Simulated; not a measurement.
# N8Zn4Ge4, LDA: a self-consistent calculation at fixed positions

Program: an electronic-structure code (development build), plane waves with its own PAW datasets. The cell is a slab in vacuum. It was generated, and needn't be a real material.

## Input

Lengths are in Å, energies in eV and positions fractional. Keys for the starting density, mixing and convergence are left out.

```yaml
crystal:
  lattice:
    - [6.487816, 0.0, 0.0]
    - [0.03782, 5.29587, 0.0]
    - [0.0, 0.0, 14.38787]
  atoms:
    - { symbol: "N", position: [0.096013, 0.383533, 0.323274] }
    - { symbol: "N", position: [0.861397, 0.902362, 0.250676] }
    - { symbol: "N", position: [0.633748, 0.869721, 0.073471] }
    - { symbol: "N", position: [0.364138, 0.354157, 0.132862] }
    - { symbol: Zn, position: [0.610955, 0.045235, 0.325427] }
    - { symbol: Zn, position: [0.357906, 0.538907, 0.246781] }
    - { symbol: Zn, position: [0.120959, 0.485942, 0.056561] }
    - { symbol: Zn, position: [0.866359, 0.996412, 0.134085] }
    - { symbol: Ge, position: [0.09544, 0.045326, 0.301945] }
    - { symbol: Ge, position: [0.852846, 0.512989, 0.253457] }
    - { symbol: Ge, position: [0.631101, 0.486852, 0.059564] }
    - { symbol: Ge, position: [0.387431, 0.016889, 0.130949] }
    - { symbol: "N", position: [0.59154, 0.410923, 0.319203] }
    - { symbol: "N", position: [0.360054, 0.904134, 0.250081] }
    - { symbol: "N", position: [0.128135, 0.925343, 0.061266] }
    - { symbol: "N", position: [0.850916, 0.396851, 0.147923] }
kpoints:
  mp_grid: { grid: [3, 4, 1], shift: [0.5, 0.5, 0.0] }
magnetization:
  spin_polarized: false
scf:
  occupations: { method: fermi_dirac }
  lower_state_search: "off"
hamiltonian:
  pseudopotentials: { kind: paw }
  xc: lda
basis:
  ecutwfc: 420
```

## Result

- Free energy: -32830.0585 eV per cell, -2051.8787 eV per atom (its zero depends on the PAW datasets)
- Energy extrapolated to zero smearing: -32829.9122 eV per cell
- Valence electrons: 144
- k-points at the start of the run: 6
- Spin: not polarised

Electrons near each atom are the smooth valence density's integral over a sphere (radii in Å: N 1.02, Zn 1.40, Ge 1.40). The spheres may overlap, only waves up to 11 Å⁻¹ are summed, and the values aren't ionic charges.

| Atom | Electrons |
|---|---|
| N 1 | 4.78 |
| N 2 | 5.01 |
| N 3 | 4.77 |
| N 4 | 4.94 |
| Zn 5 | 11.48 |
| Zn 6 | 12.05 |
| Zn 7 | 11.10 |
| Zn 8 | 12.44 |
| Ge 9 | 13.62 |
| Ge 10 | 14.12 |
| Ge 11 | 13.04 |
| Ge 12 | 14.09 |
| N 13 | 4.69 |
| N 14 | 4.94 |
| N 15 | 4.56 |
| N 16 | 5.10 |

Long-wave Fourier components of the smooth valence density, as its integral over the cell times exp(-iG·r), in electrons:

| h k l | d, Å | Re | Im |
|---|---|---|---|
| 0 0 1 | 14.388 | 42.1 | -107 |
| 0 0 2 | 7.194 | -35.8 | -31.7 |
| 1 0 0 | 6.488 | -0.45 | 3.35 |
| 1 0 1 | 5.914 | 0.15 | -0.70 |
| 1 0 -1 | 5.914 | -4.67 | 0.94 |
| 0 1 0 | 5.296 | 0.29 | -7.00 |
| 0 1 1 | 4.970 | -13.9 | -1.65 |
| 0 1 -1 | 4.970 | -1.82 | 8.02 |
| 1 0 2 | 4.818 | -4.14 | 3.13 |
| 1 0 -2 | 4.818 | -3.77 | -3.64 |
| 0 0 3 | 4.796 | 16.0 | -4.44 |
| 0 1 2 | 4.265 | -3.88 | 4.94 |
| 0 1 -2 | 4.265 | -11.9 | -0.49 |
| 1 1 0 | 4.117 | -1.01 | -5.33 |

This state isn't known to be the ground state.
